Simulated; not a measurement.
# S6Sr2CuW, PBE: a self-consistent calculation at fixed positions

Program: an electronic-structure code (development build), plane waves with its own PAW datasets. The cell is a known structure type with other elements put in, then strained and with its atoms displaced. It was generated, and needn't be a real material.

## Input

Lengths are in Å, energies in eV and positions fractional. Keys for the starting density, mixing and convergence are left out.

```yaml
crystal:
  lattice:
    - [0.136992, 6.380472, 0.038459]
    - [6.272671, 0.136992, -0.001613]
    - [3.206082, 3.228921, -4.931115]
  atoms:
    - { symbol: S, position: [0.233535, 0.227944, 0.545487] }
    - { symbol: S, position: [0.774107, 0.768955, 0.450974] }
    - { symbol: Sr, position: [0.753059, 0.247696, 0.499294] }
    - { symbol: Sr, position: [0.244457, 0.738936, 0.508834] }
    - { symbol: S, position: [0.288707, 0.210272, 0.997376] }
    - { symbol: S, position: [0.211689, 0.718141, 0.999486] }
    - { symbol: S, position: [0.71849, 0.785, 0.996124] }
    - { symbol: S, position: [0.799913, 0.280648, 3.1e-05] }
    - { symbol: Cu, position: [0.507163, 0.498993, 6.3e-05] }
    - { symbol: W, position: [0.999859, 0.995359, 0.009387] }
kpoints:
  mp_grid: { grid: [4, 4, 4], shift: [0.5, 0.0, 0.5] }
magnetization:
  spin_polarized: false
scf:
  occupations: { method: fermi_dirac }
  lower_state_search: "off"
hamiltonian:
  pseudopotentials: { kind: paw }
  xc: pbe
basis:
  ecutwfc: 420
```

## Result

- Free energy: -29517.9961 eV per cell, -2951.7996 eV per atom (its zero depends on the PAW datasets)
- Energy extrapolated to zero smearing: -29517.9369 eV per cell
- Valence electrons: 89
- k-points at the start of the run: 32
- Spin: not polarised

Electrons near each atom are the smooth valence density's integral over a sphere (radii in Å: S 1.32, Sr 1.40, Cu 1.40, W 1.40). The spheres may overlap, only waves up to 11 Å⁻¹ are summed, and the values aren't ionic charges.

| Atom | Electrons |
|---|---|
| S 1 | 5.50 |
| S 2 | 5.59 |
| Sr 3 | 7.97 |
| Sr 4 | 7.96 |
| S 5 | 5.52 |
| S 6 | 5.63 |
| S 7 | 5.50 |
| S 8 | 5.66 |
| Cu 9 | 18.74 |
| W 10 | 13.25 |

Long-wave Fourier components of the smooth valence density, as its integral over the cell times exp(-iG·r), in electrons:

| h k l | d, Å | Re | Im |
|---|---|---|---|
| 1 0 0 | 5.390 | -4.02 | 0.69 |
| 1 0 1 | 5.331 | -4.06 | 0.07 |
| 0 1 1 | 5.298 | -4.31 | -0.29 |
| 0 1 0 | 5.294 | -5.00 | 0.21 |
| 0 0 1 | 4.949 | 22.8 | -0.17 |
| 1 1 1 | 4.570 | 21.0 | -1.66 |
| 1 -1 0 | 4.376 | 20.9 | -0.90 |
| 1 1 0 | 3.371 | 26.8 | 0.15 |
| 1 1 2 | 3.344 | 26.8 | -1.77 |
| 1 -1 -1 | 3.293 | 26.7 | -0.39 |
| 1 -1 1 | 3.264 | 26.5 | -1.81 |
| 2 0 1 | 3.188 | 28.1 | -1.63 |
| 0 2 1 | 3.134 | 27.4 | 0.61 |
| 1 0 -1 | 2.945 | -9.64 | 1.16 |

This state isn't known to be the ground state.
